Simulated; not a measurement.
# Ge8Li8, r2SCAN: a self-consistent calculation at fixed positions

Program: an electronic-structure code (development build), plane waves with its own PAW datasets. The cell is strained, with displaced atoms. It was generated, and needn't be a real material.

## Input

Lengths are in Å, energies in eV and positions fractional. Keys for the starting density, mixing and convergence are left out.

```yaml
crystal:
  lattice:
    - [-0.019809, 0.001295, 5.806338]
    - [4.885301, -4.867711, 2.885356]
    - [4.909783, 4.872384, -2.918796]
  atoms:
    - { symbol: Ge, position: [0.516977, 0.162062, 0.988755] }
    - { symbol: Ge, position: [0.156833, 0.471284, 0.150195] }
    - { symbol: Ge, position: [0.15159, 0.313779, 0.424124] }
    - { symbol: Ge, position: [0.983188, 0.075083, 0.38132] }
    - { symbol: Ge, position: [0.450564, 0.803741, 0.928381] }
    - { symbol: Ge, position: [0.852599, 0.509259, 0.805413] }
    - { symbol: Ge, position: [0.848464, 0.652253, 0.556991] }
    - { symbol: Ge, position: [0.969005, 0.960453, 0.610866] }
    - { symbol: Li, position: [0.969063, 0.197412, 0.977335] }
    - { symbol: Li, position: [0.685705, 0.555014, 0.225572] }
    - { symbol: Li, position: [0.674285, 0.297549, 0.556741] }
    - { symbol: Li, position: [0.514745, 0.98434, 0.308494] }
    - { symbol: Li, position: [0.016852, 0.781394, 0.025667] }
    - { symbol: Li, position: [0.347727, 0.482022, 0.800347] }
    - { symbol: Li, position: [0.318026, 0.679356, 0.453727] }
    - { symbol: Li, position: [0.561133, 0.030152, 0.657111] }
kpoints:
  mp_grid: { grid: [4, 3, 3], shift: [0.0, 0.0, 0.0] }
magnetization:
  spin_polarized: false
scf:
  occupations: { method: tetrahedron }
  lower_state_search: "off"
hamiltonian:
  pseudopotentials: { kind: paw }
  xc: r2scan
basis:
  ecutwfc: 500
```

## Result

- Free energy: -36065.2815 eV per cell, -2254.0801 eV per atom (its zero depends on the PAW datasets)
- Valence electrons: 136
- k-points at the start of the run: 19
- Spin: not polarised

Electrons near each atom are the smooth valence density's integral over a sphere (radii in Å: Ge 1.40, Li 1.40). The spheres may overlap, only waves up to 11 Å⁻¹ are summed, and the values aren't ionic charges.

| Atom | Electrons |
|---|---|
| Ge 1 | 12.71 |
| Ge 2 | 13.01 |
| Ge 3 | 13.10 |
| Ge 4 | 13.40 |
| Ge 5 | 12.72 |
| Ge 6 | 13.12 |
| Ge 7 | 13.13 |
| Ge 8 | 13.37 |
| Li 9 | 2.70 |
| Li 10 | 2.78 |
| Li 11 | 2.95 |
| Li 12 | 2.60 |
| Li 13 | 2.71 |
| Li 14 | 2.73 |
| Li 15 | 2.64 |
| Li 16 | 2.87 |

Long-wave Fourier components of the smooth valence density, as the integral over the cell of the density times exp(-iG·r), in electrons:

| h k l | d, Å | Re | Im |
|---|---|---|---|
| 0 0 1 | 6.910 | -7.44 | 6.09 |
| 0 1 0 | 6.904 | -3.41 | -4.11 |
| 1 0 -1 | 5.010 | -16.1 | -2.54 |
| 1 0 0 | 4.989 | 23.9 | 2.37 |
| 1 1 -1 | 4.987 | -15.9 | 1.60 |
| 1 1 0 | 4.980 | -19.7 | -1.69 |
| 0 1 1 | 4.897 | -24.5 | 1.95 |
| 0 1 -1 | 4.871 | 9.18 | 1.50 |
| 1 0 -2 | 3.505 | -12.4 | 6.01 |
| 1 -1 -1 | 3.504 | -56.3 | 5.23 |
| 1 1 -2 | 3.492 | -32.9 | 5.06 |
| 1 -1 0 | 3.492 | 1.95 | 6.13 |
| 1 1 1 | 3.485 | -0.19 | 3.41 |
| 1 0 1 | 3.483 | -53.3 | -12.5 |

This state isn't known to be the ground state.
